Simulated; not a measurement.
# Sn4Ca12H8O, r2SCAN: a self-consistent calculation at fixed positions

Program: an electronic-structure code (development build), plane waves with its own PAW datasets. The cell is a crystal's, with a point defect. It was generated, and needn't be a real material.

## Input

Lengths are in Å, energies in eV and positions fractional. Keys for the starting density, mixing and convergence are left out.

```yaml
crystal:
  lattice:
    - [4.449198, 5.761114, 0.057005]
    - [4.442806, -5.808467, -5.22583]
    - [-4.563928, 5.798232, -5.317542]
  atoms:
    - { symbol: Sn, position: [0.690346, 0.534062, 0.221344] }
    - { symbol: Sn, position: [0.678391, 0.024411, 0.706057] }
    - { symbol: Sn, position: [0.303522, 0.952913, 0.274302] }
    - { symbol: Sn, position: [0.314529, 0.477394, 0.769335] }
    - { symbol: Ca, position: [0.1195, 0.329638, 0.424581] }
    - { symbol: Ca, position: [0.107766, 0.823985, 0.924935] }
    - { symbol: Ca, position: [0.893424, 0.182162, 0.072566] }
    - { symbol: Ca, position: [0.884791, 0.680307, 0.566769] }
    - { symbol: Ca, position: [0.597222, 0.283621, 0.458152] }
    - { symbol: Ca, position: [0.575891, 0.777886, 0.971739] }
    - { symbol: Ca, position: [0.410933, 0.209421, 0.031974] }
    - { symbol: Ca, position: [0.409098, 0.722368, 0.53858] }
    - { symbol: Ca, position: [0.812999, 0.931301, 0.334836] }
    - { symbol: Ca, position: [0.827954, 0.422336, 0.82558] }
    - { symbol: Ca, position: [0.18137, 0.574121, 0.170811] }
    - { symbol: Ca, position: [0.190532, 0.070188, 0.679229] }
    - { symbol: H, position: [0.146138, 0.569303, 0.42709] }
    - { symbol: H, position: [0.131017, 0.064545, 0.913058] }
    - { symbol: H, position: [0.851525, 0.175696, 0.32515] }
    - { symbol: H, position: [0.860474, 0.66936, 0.830297] }
    - { symbol: H, position: [0.85403, 0.928825, 0.068725] }
    - { symbol: H, position: [0.863801, 0.4385, 0.567958] }
    - { symbol: H, position: [0.164678, 0.329019, 0.171368] }
    - { symbol: H, position: [0.149267, 0.818728, 0.673171] }
    - { symbol: O, position: [0.836315, 0.155366, 0.521147] }
kpoints:
  mp_grid: { grid: [3, 2, 2], shift: [0.5, 0.5, 0.5] }
magnetization:
  spin_polarized: false
scf:
  occupations: { method: fermi_dirac }
  lower_state_search: "off"
hamiltonian:
  pseudopotentials: { kind: paw }
  xc: r2scan
basis:
  ecutwfc: 500
```

## Result

- Free energy: -46727.5478 eV per cell, -1869.1019 eV per atom (its zero depends on the PAW datasets)
- Energy extrapolated to zero smearing: -46727.5206 eV per cell
- Valence electrons: 190
- k-points at the start of the run: 6
- Spin: not polarised

Electrons near each atom are the smooth valence density's integral over a sphere (radii in Å: Sn 1.40, Ca 1.40, H 0.66, O 0.95). The spheres may overlap, only waves up to 11 Å⁻¹ are summed, and the values aren't ionic charges.

| Atom | Electrons |
|---|---|
| Sn 1 | 12.27 |
| Sn 2 | 12.26 |
| Sn 3 | 12.28 |
| Sn 4 | 12.28 |
| Ca 5 | 8.45 |
| Ca 6 | 8.46 |
| Ca 7 | 8.43 |
| Ca 8 | 8.43 |
| Ca 9 | 8.38 |
| Ca 10 | 8.37 |
| Ca 11 | 8.37 |
| Ca 12 | 8.41 |
| Ca 13 | 8.52 |
| Ca 14 | 8.36 |
| Ca 15 | 8.39 |
| Ca 16 | 8.40 |
| H 17 | 0.70 |
| H 18 | 0.71 |
| H 19 | 0.68 |
| H 20 | 0.69 |
| H 21 | 0.69 |
| H 22 | 0.69 |
| H 23 | 0.70 |
| H 24 | 0.70 |
| O 25 | 5.59 |

Long-wave Fourier components of the smooth valence density, as its integral over the cell times exp(-iG·r), in electrons:

| h k l | d, Å | Re | Im |
|---|---|---|---|
| 0 0 1 | 8.538 | -7.38 | 0.20 |
| 0 1 0 | 8.401 | 3.08 | -1.94 |
| 0 1 -1 | 7.111 | -4.32 | 3.25 |
| 1 0 0 | 7.046 | -0.23 | 3.61 |
| 1 -1 0 | 5.894 | -5.39 | 6.04 |
| 1 0 1 | 5.834 | -1.14 | -7.30 |
| 1 -1 1 | 5.782 | -7.09 | -7.12 |
| 0 1 1 | 5.271 | -3.06 | 5.00 |
| 1 0 -1 | 5.107 | -2.82 | -6.23 |
| 1 1 0 | 5.010 | 6.10 | -1.22 |
| 1 1 -1 | 4.475 | 15.9 | -3.01 |
| 0 1 -2 | 4.351 | 4.03 | -3.10 |
| 0 2 -1 | 4.296 | -1.96 | 1.03 |
| 0 0 2 | 4.269 | -7.02 | -3.66 |

This state isn't known to be the ground state.
